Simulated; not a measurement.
# Mn2In2O6, r2SCAN: a self-consistent calculation at fixed positions

Program: an electronic-structure code (development build), plane waves with its own PAW datasets. The cell is a known structure type with other elements put in, at an estimated volume. It was generated, and needn't be a real material.

## Input

Lengths are in Å, energies in eV and positions fractional. Keys for the starting density, mixing and convergence are left out.

```yaml
crystal:
  lattice:
    - [0.0, -2.991658, 4.364634]
    - [2.469928, -1.688034, -4.364634]
    - [3.198261, 1.688034, 4.364634]
  atoms:
    - { symbol: Mn, position: [0.6383, 0.3617, 0.0851] }
    - { symbol: Mn, position: [0.3617, 0.6383, 0.9149] }
    - { symbol: In, position: [0.8488, 0.1512, 0.4536] }
    - { symbol: In, position: [0.1512, 0.8488, 0.5464] }
    - { symbol: O, position: [0.04, 0.557, 0.744] }
    - { symbol: O, position: [0.443, 0.227, 0.744] }
    - { symbol: O, position: [0.773, 0.96, 0.744] }
    - { symbol: O, position: [0.96, 0.443, 0.256] }
    - { symbol: O, position: [0.557, 0.773, 0.256] }
    - { symbol: O, position: [0.227, 0.04, 0.256] }
kpoints:
  mp_grid: { grid: [4, 4, 4], shift: [0.0, 0.0, 0.5] }
magnetization:
  spin_polarized: false
scf:
  occupations: { method: fermi_dirac, width: 0.0523 }
  lower_state_search: "off"
hamiltonian:
  pseudopotentials: { kind: paw }
  xc: r2scan
basis:
  ecutwfc: 500
```

## Result

- Free energy: -22437.9613 eV per cell, -2243.7961 eV per atom (its zero depends on the PAW datasets)
- Energy extrapolated to zero smearing: -22437.8944 eV per cell
- Valence electrons: 92
- k-points at the start of the run: 12
- Spin: not polarised

Electrons near each atom are the smooth valence density's integral over a sphere (radii in Å: Mn 1.40, In 1.40, O 0.95). The spheres may overlap, only waves up to 11 Å⁻¹ are summed, and the values aren't ionic charges.

| Atom | Electrons |
|---|---|
| Mn 1 | 14.16 |
| Mn 2 | 14.16 |
| In 3 | 12.13 |
| In 4 | 12.13 |
| O 5 | 5.72 |
| O 6 | 5.72 |
| O 7 | 5.72 |
| O 8 | 5.72 |
| O 9 | 5.72 |
| O 10 | 5.72 |

Long-wave Fourier components of the smooth valence density, as the integral over the cell of the density times exp(-iG·r), in electrons:

| h k l | d, Å | Re | Im |
|---|---|---|---|
| 0 0 1 | 4.774 | 1.17 | 0.00 |
| 1 0 0 | 4.365 | -2.65 | 0.00 |
| 0 1 0 | 4.365 | -2.65 | 0.00 |
| 1 -1 1 | 4.365 | -2.65 | 0.00 |
| 1 0 1 | 3.860 | -13.7 | 0.00 |
| 0 1 -1 | 3.860 | -13.7 | 0.00 |
| 1 -1 0 | 3.860 | -13.7 | 0.00 |
| 0 1 1 | 2.822 | -26.6 | 0.00 |
| 1 0 -1 | 2.822 | -26.6 | 0.00 |
| 1 -1 2 | 2.822 | -26.6 | 0.00 |
| 1 1 0 | 2.646 | 20.8 | 0.00 |
| 2 -1 1 | 2.646 | 20.8 | 0.00 |
| 1 -2 1 | 2.646 | 20.8 | 0.00 |
| 1 0 2 | 2.429 | 5.81 | 0.00 |

This state isn't known to be the ground state. Spin polarisation was switched off, and a magnetic state may lie much lower.
